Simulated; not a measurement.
# Cu2Se2, r2SCAN: a self-consistent calculation at fixed positions

Program: an electronic-structure code (development build), plane waves with its own PAW datasets. The cell is a known structure type with other elements put in, at an estimated volume. It was generated, and needn't be a real material.

## Input

Lengths are in Å, energies in eV and positions fractional. Keys for the starting density, mixing and convergence are left out.

```yaml
crystal:
  lattice:
    - [5.35700661, 2.6785033, 2.6785033]
    - [2.6785033, 5.35700661, 2.6785033]
    - [2.6785033, 2.6785033, 5.35700661]
  atoms:
    - { symbol: Cu, position: [0.0, 0.0, 0.0], spin: 1.0 }
    - { symbol: Cu, position: [0.5, 0.5, 0.5], spin: -1.0 }
    - { symbol: Se, position: [0.25, 0.25, 0.25] }
    - { symbol: Se, position: [0.75, 0.75, 0.75] }
kpoints:
  mp_grid: { grid: [6, 6, 6], shift: [0.5, 0.5, 0.5] }
magnetization:
  spin_polarized: true
scf:
  occupations: { method: gaussian, width: 0.012 }
hamiltonian:
  pseudopotentials: { kind: paw }
  xc: r2scan
basis:
  ecutwfc: 500
```

## Result

- Free energy: -24218.8091 eV per cell, -6054.7023 eV per atom (its zero depends on the PAW datasets)
- Energy extrapolated to zero smearing: -24218.8090 eV per cell
- Valence electrons: 70
- k-points at the start of the run: 28
- Spin: collinear, with every site's spin moment under 0.01 μB

Electrons near each atom are the smooth valence density's integral over a sphere (radii in Å: Cu 1.40, Se 1.40). The spheres may overlap, only waves up to 11 Å⁻¹ are summed, and the values aren't ionic charges.

| Atom | Electrons |
|---|---|
| Cu 1 | 18.24 |
| Cu 2 | 18.24 |
| Se 3 | 14.97 |
| Se 4 | 14.97 |

Long-wave Fourier components of the smooth valence density, as the integral over the cell of the density times exp(-iG·r), in electrons:

| h k l | d, Å | Re | Im |
|---|---|---|---|
| 0 1 1 | 3.093 | 7.31 | 0.00 |
| 1 0 1 | 3.093 | 7.31 | 0.00 |
| 1 1 0 | 3.093 | 7.31 | 0.00 |
| 2 2 2 | 3.093 | 7.26 | 0.00 |
| 2 1 1 | 2.679 | 47.5 | 0.00 |
| 1 1 2 | 2.679 | 47.5 | 0.00 |
| 1 2 1 | 2.679 | 47.5 | 0.00 |
| 1 0 -1 | 1.894 | 36.5 | 0.00 |
| 1 -1 0 | 1.894 | 36.5 | 0.00 |
| 0 1 -1 | 1.894 | 36.5 | 0.00 |
| 2 3 3 | 1.894 | 36.6 | 0.00 |
| 3 2 3 | 1.894 | 36.6 | 0.00 |
| 3 3 2 | 1.894 | 36.6 | 0.00 |
| 2 0 0 | 1.615 | 6.59 | 0.00 |

This state isn't known to be the ground state.
